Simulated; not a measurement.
# BSi2Ni6, r2SCAN: a self-consistent calculation at fixed positions

Program: an electronic-structure code (development build), plane waves with its own PAW datasets. The cell is a slab in vacuum. It was generated, and needn't be a real material.

## Input

Lengths are in Å, energies in eV and positions fractional. Keys for the starting density, mixing and convergence are left out.

```yaml
crystal:
  lattice:
    - [2.973723, 0.0, 0.0]
    - [0.08833, -6.169257, 0.0]
    - [0.0, 0.0, 13.239508]
  atoms:
    - { symbol: B, position: [0.486737, 0.793917, 0.180586] }
    - { symbol: Si, position: [0.922926, 0.260792, 0.334923] }
    - { symbol: Si, position: [0.985658, 0.255482, 0.074061] }
    - { symbol: Ni, position: [0.481142, 0.933172, 0.035078] }
    - { symbol: Ni, position: [0.487087, 0.947604, 0.360421] }
    - { symbol: Ni, position: [0.480186, 0.382483, 0.204981] }
    - { symbol: Ni, position: [0.953011, 0.665919, 0.289881] }
    - { symbol: Ni, position: [0.966739, 0.634155, 0.107098] }
    - { symbol: Ni, position: [0.963487, 0.97985, 0.197439] }
kpoints:
  mp_grid: { grid: [6, 3, 1], shift: [0.0, 0.0, 0.0] }
magnetization:
  spin_polarized: false
scf:
  occupations: { method: fermi_dirac, width: 0.0343 }
  lower_state_search: "off"
hamiltonian:
  pseudopotentials: { kind: paw }
  xc: r2scan
basis:
  ecutwfc: 500
```

## Result

- Free energy: -36503.5886 eV per cell, -4055.9543 eV per atom (its zero depends on the PAW datasets)
- Energy extrapolated to zero smearing: -36503.5796 eV per cell
- Valence electrons: 119
- k-points at the start of the run: 10
- Spin: not polarised

Electrons near each atom are the smooth valence density's integral over a sphere (radii in Å: B 1.15, Si 1.40, Ni 1.38). The spheres may overlap, only waves up to 11 Å⁻¹ are summed, and the values aren't ionic charges.

| Atom | Electrons |
|---|---|
| B 1 | 3.31 |
| Si 2 | 3.31 |
| Si 3 | 3.37 |
| Ni 4 | 17.52 |
| Ni 5 | 17.49 |
| Ni 6 | 17.93 |
| Ni 7 | 17.86 |
| Ni 8 | 18.07 |
| Ni 9 | 18.41 |

Long-wave Fourier components of the smooth valence density, as its integral over the cell times exp(-iG·r), in electrons:

| h k l | d, Å | Re | Im |
|---|---|---|---|
| 0 0 1 | 13.239 | 28.7 | -86.9 |
| 0 0 2 | 6.620 | -27.7 | -20.1 |
| 0 1 0 | 6.169 | 16.1 | 26.5 |
| 0 1 1 | 5.592 | 17.2 | 2.14 |
| 0 1 -1 | 5.592 | -16.5 | 11.3 |
| 0 1 2 | 4.513 | 12.0 | 12.3 |
| 0 1 -2 | 4.513 | 12.0 | -9.64 |
| 0 0 3 | 4.413 | 5.56 | -2.65 |
| 0 1 3 | 3.589 | 27.5 | 4.45 |
| 0 1 -3 | 3.589 | 7.21 | 25.9 |
| 0 0 4 | 3.310 | -1.23 | -8.62 |
| 0 2 0 | 3.085 | 23.1 | 11.1 |
| 0 2 1 | 3.004 | 12.0 | -12.0 |
| 0 2 -1 | 3.004 | 0.37 | 16.4 |

This state isn't known to be the ground state.
